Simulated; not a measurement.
# PtCu3, PBE: a self-consistent calculation at fixed positions

Program: an electronic-structure code (development build), plane waves with its own PAW datasets. The cell is a known structure type with other elements put in, then strained and with its atoms displaced. It was generated, and needn't be a real material.

## Input

Lengths are in Å, energies in eV and positions fractional. Keys for the starting density, mixing and convergence are left out.

```yaml
crystal:
  lattice:
    - [3.691415, -0.003047, -0.004538]
    - [-0.003047, 3.699909, 0.003496]
    - [-0.004538, 0.003496, 3.698767]
  atoms:
    - { symbol: Pt, position: [0.005824, 0.995557, 0.009752] }
    - { symbol: Cu, position: [0.99572, 0.490815, 0.509624] }
    - { symbol: Cu, position: [0.481406, 0.005232, 0.499488] }
    - { symbol: Cu, position: [0.4955, 0.485142, 0.004391] }
kpoints:
  mp_grid: { grid: [5, 5, 5], shift: [0.0, 0.5, 0.5] }
magnetization:
  spin_polarized: false
scf:
  occupations: { method: cold, width: 0.0295 }
  lower_state_search: "off"
hamiltonian:
  pseudopotentials: { kind: paw }
  xc: pbe
basis:
  ecutwfc: 420
```

## Result

- Free energy: -32399.0092 eV per cell, -8099.7523 eV per atom (its zero depends on the PAW datasets)
- Energy extrapolated to zero smearing: -32399.0090 eV per cell
- Valence electrons: 75
- k-points at the start of the run: 63
- Spin: not polarised

Electrons near each atom are the smooth valence density's integral over a sphere (radii in Å: Pt 1.40, Cu 1.40). The spheres may overlap, only waves up to 11 Å⁻¹ are summed, and the values aren't ionic charges.

| Atom | Electrons |
|---|---|
| Pt 1 | 17.14 |
| Cu 2 | 18.83 |
| Cu 3 | 18.83 |
| Cu 4 | 18.83 |

Long-wave Fourier components of the smooth valence density, as its integral over the cell times exp(-iG·r), in electrons:

| h k l | d, Å | Re | Im |
|---|---|---|---|
| 0 1 0 | 3.700 | -2.92 | -2.56 |
| 0 0 1 | 3.699 | -3.01 | -0.32 |
| 1 0 0 | 3.691 | -2.89 | -2.34 |
| 0 1 1 | 2.618 | -4.19 | -0.84 |
| 1 0 -1 | 2.616 | -4.22 | -0.17 |
| 1 -1 0 | 2.615 | -4.09 | -3.11 |
| 0 1 -1 | 2.613 | -4.25 | 1.29 |
| 1 1 0 | 2.611 | -4.21 | -0.72 |
| 1 0 1 | 2.610 | -4.35 | 1.16 |
| 1 -1 -1 | 2.139 | 42.8 | 1.63 |
| 1 1 -1 | 2.134 | 42.5 | 4.83 |
| 1 1 1 | 2.133 | 42.7 | 1.95 |
| 1 -1 1 | 2.132 | 42.5 | -1.26 |
| 0 2 0 | 1.850 | 37.1 | 2.81 |

This state isn't known to be the ground state.
